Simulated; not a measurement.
# Ga2La, r2SCAN: a self-consistent calculation at fixed positions

Program: an electronic-structure code (development build), plane waves with its own PAW datasets. The cell matches entry 1523111 of the Crystallography Open Database, at 1.028 times its volume per atom.

## Input

Lengths are in Å, energies in eV and positions fractional. Keys for the starting density, mixing and convergence are left out.

```yaml
crystal:
  lattice:
    - [4.353559, 0.0, 0.0]
    - [-2.17678, 3.770295, 0.0]
    - [0.0, 0.0, 4.456518]
  atoms:
    - { symbol: Ga, position: [0.3333, 0.6667, 0.5] }
    - { symbol: Ga, position: [0.6666, 0.3333, 0.5] }
    - { symbol: La, position: [0.0, 0.0, 0.0] }
kpoints:
  mp_grid: { grid: [5, 5, 4], shift: [0.0, 0.0, 0.0] }
magnetization:
  spin_polarized: false
scf:
  occupations: { method: fermi_dirac, width: 0.0264 }
  lower_state_search: "off"
hamiltonian:
  pseudopotentials: { kind: paw }
  xc: r2scan
basis:
  ecutwfc: 500
```

## Result

- Free energy: -13847.6536 eV per cell, -4615.8845 eV per atom (its zero depends on the PAW datasets)
- Energy extrapolated to zero smearing: -13847.6520 eV per cell
- Valence electrons: 37
- k-points at the start of the run: 27
- Spin: not polarised

Electrons near each atom are the smooth valence density's integral over a sphere (radii in Å: Ga 1.40, La 1.40). The spheres may overlap, only waves up to 11 Å⁻¹ are summed, and the values aren't ionic charges.

| Atom | Electrons |
|---|---|
| Ga 1 | 12.18 |
| Ga 2 | 12.18 |
| La 3 | 8.14 |

Long-wave Fourier components of the smooth valence density, as its integral over the cell times exp(-iG·r), in electrons:

| h k l | d, Å | Re | Im |
|---|---|---|---|
| 0 0 1 | 4.457 | -15.1 | 0.00 |
| 0 1 0 | 3.770 | -4.76 | 0.00 |
| 1 -1 0 | 3.770 | -4.76 | 0.00 |
| 1 0 0 | 3.770 | -4.76 | 0.00 |
| 0 1 1 | 2.878 | 12.5 | 0.00 |
| 0 1 -1 | 2.878 | 12.5 | 0.00 |
| 1 0 1 | 2.878 | 12.5 | 0.00 |
| 1 0 -1 | 2.878 | 12.5 | 0.00 |
| 1 -1 1 | 2.878 | 12.5 | 0.00 |
| 1 -1 -1 | 2.878 | 12.5 | 0.00 |
| 0 0 2 | 2.228 | 16.9 | 0.00 |
| 1 -2 0 | 2.177 | 16.6 | 0.00 |
| 1 1 0 | 2.177 | 16.6 | 0.00 |
| 2 -1 0 | 2.177 | 16.6 | 0.01 |

This state isn't known to be the ground state.
